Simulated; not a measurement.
# Fe2Bi4, a composed functional: a self-consistent calculation at fixed positions

Program: an electronic-structure code (development build), plane waves with its own PAW datasets. The cell is a known structure type with other elements put in, at an estimated volume. It was generated, and needn't be a real material.

## Input

Lengths are in Å, energies in eV and positions fractional. Keys for the starting density, mixing and convergence are left out.

```yaml
crystal:
  lattice:
    - [-3.175427, 3.175427, 2.71635]
    - [3.175427, -3.175427, 2.71635]
    - [3.175427, 3.175427, -2.71635]
  atoms:
    - { symbol: Fe, position: [0.25, 0.25, 0.0], spin: 4.0 }
    - { symbol: Fe, position: [0.75, 0.75, 0.0], spin: 4.0 }
    - { symbol: Bi, position: [0.6529, 0.1529, 0.8058], spin: 0.0 }
    - { symbol: Bi, position: [0.1529, 0.3471, 0.5], spin: 0.0 }
    - { symbol: Bi, position: [0.3471, 0.8471, 0.1942], spin: 0.0 }
    - { symbol: Bi, position: [0.8471, 0.6529, 0.5], spin: 0.0 }
kpoints:
  mp_grid: { grid: [4, 4, 4], shift: [0, 0, 0] }
magnetization:
  spin_polarized: true
scf:
  occupations: { method: fermi_dirac, width: 0.0365 }
hamiltonian:
  pseudopotentials: { kind: paw }
  xc:
    exchange: hjs_pbesol
    correlation: pbesol
    exx: { coeff: 0.181, omega: 0.166 }
basis:
  ecutwfc: 420
```

## Result

- Free energy: -57998.4658 eV per cell, -9666.4110 eV per atom (its zero depends on the PAW datasets)
- Energy extrapolated to zero smearing: -57998.4615 eV per cell
- Valence electrons: 92
- k-points at the start of the run: 13
- Spin: collinear
- Total spin moment of the cell: about 5.0 μB

Electrons near each atom are the smooth valence density's integral over a sphere (radii in Å: Fe 1.40, Bi 1.40). The spheres may overlap, only waves up to 11 Å⁻¹ are summed, and the values aren't ionic charges. The spin moments are the program's own, from other spheres that don't overlap.

| Atom | Electrons | Spin moment, μB |
|---|---|---|
| Fe 1 | 15.78 | 2.67 |
| Fe 2 | 15.78 | 2.67 |
| Bi 3 | 13.13 | -0.02 |
| Bi 4 | 13.13 | -0.02 |
| Bi 5 | 13.13 | -0.02 |
| Bi 6 | 13.13 | -0.02 |

Long-wave Fourier components of the smooth valence density, as the integral over the cell of the density times exp(-iG·r), in electrons:

| h k l | d, Å | Re | Im |
|---|---|---|---|
| 0 0 1 | 4.491 | 12.8 | 0.00 |
| 1 -1 0 | 4.491 | 12.8 | 0.00 |
| 1 -1 1 | 3.175 | 12.1 | 0.00 |
| 1 -1 -1 | 3.175 | 12.1 | 0.00 |
| 1 1 -1 | 2.716 | 6.52 | 0.00 |
| 0 1 -2 | 2.517 | -19.6 | 0.00 |
| 1 0 1 | 2.517 | -19.6 | 0.00 |
| 0 1 1 | 2.517 | 19.6 | 0.00 |
| 1 0 -2 | 2.517 | 19.6 | 0.00 |
| 1 -2 0 | 2.517 | -19.6 | 0.00 |
| 1 -2 1 | 2.517 | 19.6 | 0.00 |
| 2 -1 0 | 2.517 | 19.6 | 0.00 |
| 2 -1 -1 | 2.517 | -19.6 | 0.00 |
| 0 2 -1 | 2.324 | -26.7 | 0.00 |

This state isn't known to be the ground state.
